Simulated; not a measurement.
# Ti2N2Br2, PBE: a self-consistent calculation at fixed positions

Program: an electronic-structure code (development build), plane waves with its own PAW datasets. The cell is disordered. It was generated, and needn't be a real material.

## Input

Lengths are in Å, energies in eV and positions fractional. Keys for the starting density, mixing and convergence are left out.

```yaml
crystal:
  lattice:
    - [4.630174, 0.394313, 0.417532]
    - [-1.068184, 5.344052, 0.230629]
    - [0.610836, -0.170544, 4.491181]
  atoms:
    - { symbol: Ti, position: [0.315811, 0.204321, 0.56786] }
    - { symbol: Ti, position: [0.779331, 0.809019, 0.505199] }
    - { symbol: "N", position: [0.66862, 0.017578, 0.040848] }
    - { symbol: "N", position: [0.979863, 0.266332, 0.163051] }
    - { symbol: Br, position: [0.625827, 0.484969, 0.031447] }
    - { symbol: Br, position: [0.185343, 0.671719, 0.863327] }
kpoints:
  mp_grid: { grid: [4, 4, 4], shift: [0.5, 0.5, 0.5] }
magnetization:
  spin_polarized: false
scf:
  occupations: { method: fermi_dirac }
  lower_state_search: "off"
hamiltonian:
  pseudopotentials: { kind: paw }
  xc: pbe
basis:
  ecutwfc: 420
```

## Result

- Free energy: -11326.0654 eV per cell, -1887.6776 eV per atom (its zero depends on the PAW datasets)
- Energy extrapolated to zero smearing: -11325.9321 eV per cell
- Valence electrons: 48
- k-points at the start of the run: 32
- Spin: not polarised

Electrons near each atom are the smooth valence density's integral over a sphere (radii in Å: Ti 1.40, N 1.02, Br 1.40). The spheres may overlap, only waves up to 11 Å⁻¹ are summed, and the values aren't ionic charges.

| Atom | Electrons |
|---|---|
| Ti 1 | 10.35 |
| Ti 2 | 10.44 |
| N 3 | 4.35 |
| N 4 | 4.36 |
| Br 5 | 6.17 |
| Br 6 | 6.14 |

Long-wave Fourier components of the smooth valence density, as the integral over the cell of the density times exp(-iG·r), in electrons:

| h k l | d, Å | Re | Im |
|---|---|---|---|
| 0 1 0 | 5.423 | 2.78 | -1.03 |
| 1 0 0 | 4.527 | -1.36 | 3.85 |
| 0 0 1 | 4.426 | -3.74 | 2.02 |
| 1 -1 0 | 3.671 | 10.0 | 0.53 |
| 1 0 1 | 3.579 | 7.09 | 0.18 |
| 0 1 1 | 3.433 | -8.88 | -1.20 |
| 0 1 -1 | 3.425 | -3.32 | -0.88 |
| 1 1 0 | 3.308 | -11.0 | 5.18 |
| 1 -1 1 | 3.106 | -9.92 | 6.27 |
| 1 1 1 | 2.881 | 9.52 | -5.45 |
| 1 0 -1 | 2.867 | -5.29 | 4.26 |
| 0 2 0 | 2.711 | -9.41 | -0.54 |
| 1 -1 -1 | 2.610 | -17.0 | 3.42 |
| 1 1 -1 | 2.466 | 15.2 | -1.30 |

This state isn't known to be the ground state.
